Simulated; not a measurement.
# O6CaBa2W, a composed functional: a self-consistent calculation at fixed positions

Program: an electronic-structure code (development build), plane waves with its own PAW datasets. The cell is strained, with displaced atoms. It was generated, and needn't be a real material.

## Input

Lengths are in Å, energies in eV and positions fractional. Keys for the starting density, mixing and convergence are left out.

```yaml
crystal:
  lattice:
    - [0.032851, 6.032186, 0.004672]
    - [5.956586, 0.032851, -0.039797]
    - [3.022895, 3.029211, -4.243737]
  atoms:
    - { symbol: O, position: [0.288295, 0.216746, 0.99953] }
    - { symbol: O, position: [0.202044, 0.723695, 0.99154] }
    - { symbol: O, position: [0.688584, 0.777052, 0.02917] }
    - { symbol: O, position: [0.785913, 0.28318, 0.993346] }
    - { symbol: Ca, position: [0.48756, 0.495426, 0.009482] }
    - { symbol: Ba, position: [0.759078, 0.243006, 0.497247] }
    - { symbol: Ba, position: [0.246127, 0.749535, 0.512585] }
    - { symbol: W, position: [0.004411, 0.006857, 0.011147] }
    - { symbol: O, position: [0.216641, 0.220062, 0.548484] }
    - { symbol: O, position: [0.796934, 0.792334, 0.424171] }
kpoints:
  mp_grid: { grid: [2, 2, 3], shift: [0, 0, 0] }
magnetization:
  spin_polarized: false
scf:
  occupations: { method: cold, width: 0.0572 }
hamiltonian:
  pseudopotentials: { kind: paw }
  xc:
    exchange: pbe
    correlation: pbe
    exx: { coeff: 0.417, omega: 0.194 }
basis:
  ecutwfc: 420
```

## Result

The hybrid ran on the mesh above. Its free energy and density were then corrected to a 4×4×4 mesh, by adding the change that a PBE run showed between the two meshes.

- Free energy: -27533.2161 eV per cell, -2753.3216 eV per atom (its zero depends on the PAW datasets)
- Valence electrons: 80
- k-points at the start of the run: 8
- Spin: not polarised

Electrons near each atom are the smooth valence density's integral over a sphere (radii in Å: O 0.95, Ca 1.40, Ba 1.40, W 1.40). The spheres may overlap, only waves up to 11 Å⁻¹ are summed, and the values aren't ionic charges.

| Atom | Electrons |
|---|---|
| O 1 | 5.72 |
| O 2 | 5.73 |
| O 3 | 5.68 |
| O 4 | 5.71 |
| Ca 5 | 8.93 |
| Ba 6 | 7.33 |
| Ba 7 | 7.35 |
| W 8 | 12.85 |
| O 9 | 5.75 |
| O 10 | 5.88 |

Long-wave Fourier components of the smooth valence density, as the integral over the cell of the density times exp(-iG·r), in electrons:

| h k l | d, Å | Re | Im |
|---|---|---|---|
| 1 0 0 | 4.914 | 5.34 | -1.19 |
| 1 0 1 | 4.906 | 4.66 | -0.57 |
| 0 1 1 | 4.899 | 4.44 | -0.94 |
| 0 1 0 | 4.838 | 5.31 | -0.68 |
| 1 1 1 | 4.261 | 14.8 | -0.08 |
| 0 0 1 | 4.226 | 17.1 | -2.05 |
| 1 -1 0 | 4.215 | 14.8 | 0.79 |
| 2 0 1 | 3.016 | 12.9 | -2.20 |
| 1 1 2 | 3.013 | 9.72 | -0.98 |
| 1 -1 -1 | 3.000 | 9.45 | 2.90 |
| 1 1 0 | 2.988 | 10.5 | 0.11 |
| 0 2 1 | 2.978 | 11.7 | -0.52 |
| 1 -1 1 | 2.969 | 10.1 | -2.88 |
| 2 1 2 | 2.578 | 8.34 | -0.94 |

This state isn't known to be the ground state.
